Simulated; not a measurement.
# Fe6Ge6Nb, a composed functional: a self-consistent calculation at fixed positions

Program: an electronic-structure code (development build), plane waves with its own PAW datasets. The cell is disordered. It was generated, and needn't be a real material.

## Input

Lengths are in Å, energies in eV and positions fractional. Keys for the starting density, mixing and convergence are left out.

```yaml
crystal:
  lattice:
    - [5.288751, -0.814413, -0.30964]
    - [-0.384036, 5.175823, 0.209177]
    - [0.441836, -1.258081, 7.040734]
  atoms:
    - { symbol: Fe, position: [0.605946, 0.590167, 0.316044] }
    - { symbol: Fe, position: [0.236908, 0.205062, 0.977056] }
    - { symbol: Fe, position: [0.221444, 0.314793, 0.463829] }
    - { symbol: Fe, position: [0.946359, 0.95526, 0.206172] }
    - { symbol: Fe, position: [0.034535, 0.50261, 0.209974] }
    - { symbol: Fe, position: [0.738571, 0.226441, 0.449962] }
    - { symbol: Ge, position: [0.356806, 0.919121, 0.312252] }
    - { symbol: Ge, position: [0.636082, 0.181866, 0.111799] }
    - { symbol: Ge, position: [0.082428, 0.72003, 0.919032] }
    - { symbol: Ge, position: [0.51212, 0.70763, 0.980685] }
    - { symbol: Nb, position: [0.425714, 0.925252, 0.678341] }
    - { symbol: Ge, position: [0.956369, 0.290552, 0.747551] }
    - { symbol: Ge, position: [0.967956, 0.689873, 0.536086] }
kpoints:
  mp_grid: { grid: [4, 4, 3], shift: [0.5, 0.0, 0.5] }
magnetization:
  spin_polarized: false
scf:
  occupations: { method: fermi_dirac }
  lower_state_search: "off"
hamiltonian:
  pseudopotentials: { kind: paw }
  xc: { exchange: { b88: 0.9, rpbe: 0.1 }, correlation: lyp }
basis:
  ecutwfc: 420
```

## Result

- Free energy: -57313.1753 eV per cell, -4408.7058 eV per atom (its zero depends on the PAW datasets)
- Energy extrapolated to zero smearing: -57312.8428 eV per cell
- Valence electrons: 193
- k-points at the start of the run: 24
- Spin: not polarised

Electrons near each atom are the smooth valence density's integral over a sphere (radii in Å: Fe 1.40, Ge 1.40, Nb 1.40). The spheres may overlap, only waves up to 11 Å⁻¹ are summed, and the values aren't ionic charges.

| Atom | Electrons |
|---|---|
| Fe 1 | 15.96 |
| Fe 2 | 15.87 |
| Fe 3 | 15.77 |
| Fe 4 | 16.03 |
| Fe 5 | 16.08 |
| Fe 6 | 16.06 |
| Ge 7 | 13.58 |
| Ge 8 | 13.49 |
| Ge 9 | 13.46 |
| Ge 10 | 13.20 |
| Nb 11 | 11.34 |
| Ge 12 | 13.21 |
| Ge 13 | 13.21 |

Long-wave Fourier components of the smooth valence density, as its integral over the cell times exp(-iG·r), in electrons:

| h k l | d, Å | Re | Im |
|---|---|---|---|
| 0 0 1 | 7.095 | -0.99 | -34.8 |
| 1 0 0 | 5.221 | 16.2 | -7.88 |
| 0 1 0 | 5.012 | -0.42 | -6.33 |
| 0 1 -1 | 4.386 | 5.42 | 6.76 |
| 1 0 -1 | 4.207 | -14.6 | -16.1 |
| 1 0 1 | 4.203 | 9.76 | -4.92 |
| 1 -1 0 | 4.106 | -17.0 | 0.89 |
| 0 1 1 | 3.853 | 9.16 | 10.2 |
| 1 -1 1 | 3.738 | 2.65 | -5.54 |
| 0 0 2 | 3.548 | 7.29 | 10.4 |
| 1 -1 -1 | 3.394 | 13.3 | 11.4 |
| 1 1 0 | 3.267 | -11.0 | -9.39 |
| 0 1 -2 | 3.102 | -1.11 | -0.74 |
| 1 1 -1 | 3.074 | -4.54 | 9.79 |

This state isn't known to be the ground state.
